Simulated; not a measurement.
# OAg3, B3LYP: a self-consistent calculation at fixed positions

Program: an electronic-structure code (development build), plane waves with its own PAW datasets. The cell is a known structure type with other elements put in, then strained and with its atoms displaced. It was generated, and needn't be a real material.

## Input

Lengths are in Å, energies in eV and positions fractional. Keys for the starting density, mixing and convergence are left out.

```yaml
crystal:
  lattice:
    - [3.84145, 0.002875, -0.001419]
    - [0.002875, 3.84636, -0.004277]
    - [-0.001419, -0.004277, 3.840129]
  atoms:
    - { symbol: O, position: [0.985436, 0.011515, 0.967298] }
    - { symbol: Ag, position: [0.018298, 0.490944, 0.508653] }
    - { symbol: Ag, position: [0.514427, 0.00393, 0.467674] }
    - { symbol: Ag, position: [0.511112, 0.488397, 0.030782] }
kpoints:
  mp_grid: { grid: [3, 3, 3], shift: [0, 0, 0] }
magnetization:
  spin_polarized: false
scf:
  occupations: { method: fermi_dirac, width: 0.0194 }
hamiltonian:
  pseudopotentials: { kind: paw }
  xc: b3lyp
basis:
  ecutwfc: 420
```

## Result

The hybrid ran on the mesh above. Its free energy and density were then corrected to a 5×5×5 mesh, by adding the change that a BLYP run showed between the two meshes.

- Free energy: -23376.4780 eV per cell, -5844.1195 eV per atom (its zero depends on the PAW datasets)
- Valence electrons: 63
- k-points at the start of the run: 14
- Spin: not polarised

Electrons near each atom are the smooth valence density's integral over a sphere (radii in Å: O 0.95, Ag 1.40). The spheres may overlap, only waves up to 11 Å⁻¹ are summed, and the values aren't ionic charges.

| Atom | Electrons |
|---|---|
| O 1 | 5.41 |
| Ag 2 | 18.19 |
| Ag 3 | 18.22 |
| Ag 4 | 18.24 |

Long-wave Fourier components of the smooth valence density, as its integral over the cell times exp(-iG·r), in electrons:

| h k l | d, Å | Re | Im |
|---|---|---|---|
| 0 1 0 | 3.846 | -9.53 | -2.62 |
| 1 0 0 | 3.841 | -9.59 | 1.11 |
| 0 0 1 | 3.840 | -9.61 | -3.98 |
| 0 1 -1 | 2.721 | -7.07 | -0.28 |
| 1 1 0 | 2.720 | -7.46 | 2.16 |
| 1 0 -1 | 2.717 | -7.96 | -4.62 |
| 1 -1 0 | 2.716 | -7.51 | 1.77 |
| 1 0 1 | 2.715 | -7.23 | 7.56 |
| 0 1 1 | 2.715 | -7.31 | -0.06 |
| 1 1 -1 | 2.222 | 31.5 | -1.79 |
| 1 -1 1 | 2.219 | 31.1 | -2.79 |
| 1 1 1 | 2.217 | 31.8 | -1.31 |
| 1 -1 -1 | 2.216 | 31.7 | -3.33 |
| 0 2 0 | 1.923 | 26.5 | 1.27 |

This state isn't known to be the ground state.
